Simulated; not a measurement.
# F5SFeMg, r2SCAN: a self-consistent calculation at fixed positions

Program: an electronic-structure code (development build), plane waves with its own PAW datasets. The cell is a crystal's, with a point defect. It was generated, and needn't be a real material.

## Input

Lengths are in Å, energies in eV and positions fractional. Keys for the starting density, mixing and convergence are left out.

```yaml
crystal:
  lattice:
    - [5.194314, 0.072364, -0.032647]
    - [-2.534488, 4.505295, -0.132145]
    - [-2.605306, 1.325151, 4.640164]
  atoms:
    - { symbol: F, position: [0.420827, 0.991359, 0.254935] }
    - { symbol: F, position: [0.009574, 0.18759, 0.236325] }
    - { symbol: F, position: [0.808312, 0.583557, 0.240316] }
    - { symbol: F, position: [0.590652, 0.028293, 0.751816] }
    - { symbol: S, position: [0.985765, 0.807683, 0.757025] }
    - { symbol: F, position: [0.184623, 0.421316, 0.744792] }
    - { symbol: Fe, position: [0.500077, 0.494431, 0.500386] }
    - { symbol: Mg, position: [0.001168, 0.988219, 0.998607] }
kpoints:
  mp_grid: { grid: [4, 4, 4], shift: [0.5, 0.5, 0.5] }
magnetization:
  spin_polarized: false
scf:
  occupations: { method: fermi_dirac, width: 0.0103 }
  lower_state_search: "off"
hamiltonian:
  pseudopotentials: { kind: paw }
  xc: r2scan
basis:
  ecutwfc: 500
```

## Result

- Free energy: -11360.2505 eV per cell, -1420.0313 eV per atom (its zero depends on the PAW datasets)
- Energy extrapolated to zero smearing: -11360.2493 eV per cell
- Valence electrons: 67
- k-points at the start of the run: 32
- Spin: not polarised

Electrons near each atom are the smooth valence density's integral over a sphere (radii in Å: F 0.96, S 1.32, Fe 1.40, Mg 1.40). The spheres may overlap, only waves up to 11 Å⁻¹ are summed, and the values aren't ionic charges.

| Atom | Electrons |
|---|---|
| F 1 | 6.63 |
| F 2 | 6.63 |
| F 3 | 6.62 |
| F 4 | 6.63 |
| S 5 | 5.05 |
| F 6 | 6.60 |
| Fe 7 | 14.63 |
| Mg 8 | 10.48 |

Long-wave Fourier components of the smooth valence density, as its integral over the cell times exp(-iG·r), in electrons:

| h k l | d, Å | Re | Im |
|---|---|---|---|
| 0 0 1 | 4.666 | -4.28 | -2.22 |
| 0 1 0 | 4.397 | 0.32 | -2.61 |
| 1 0 0 | 4.282 | -0.96 | 0.59 |
| 1 -1 -1 | 4.217 | 4.11 | 1.13 |
| 1 0 -1 | 3.897 | 16.8 | 2.66 |
| 1 -1 0 | 3.796 | 14.7 | 1.01 |
| 0 1 1 | 3.697 | 18.6 | -0.49 |
| 0 1 -1 | 2.861 | 18.6 | 2.15 |
| 1 -1 -2 | 2.722 | 21.6 | -2.77 |
| 1 0 1 | 2.721 | 21.7 | -2.28 |
| 1 1 0 | 2.643 | 3.25 | -1.59 |
| 2 -1 -1 | 2.596 | 5.93 | 0.53 |
| 1 -2 -1 | 2.582 | 6.32 | -3.34 |
| 1 0 -2 | 2.432 | -5.55 | 0.75 |

This state isn't known to be the ground state.
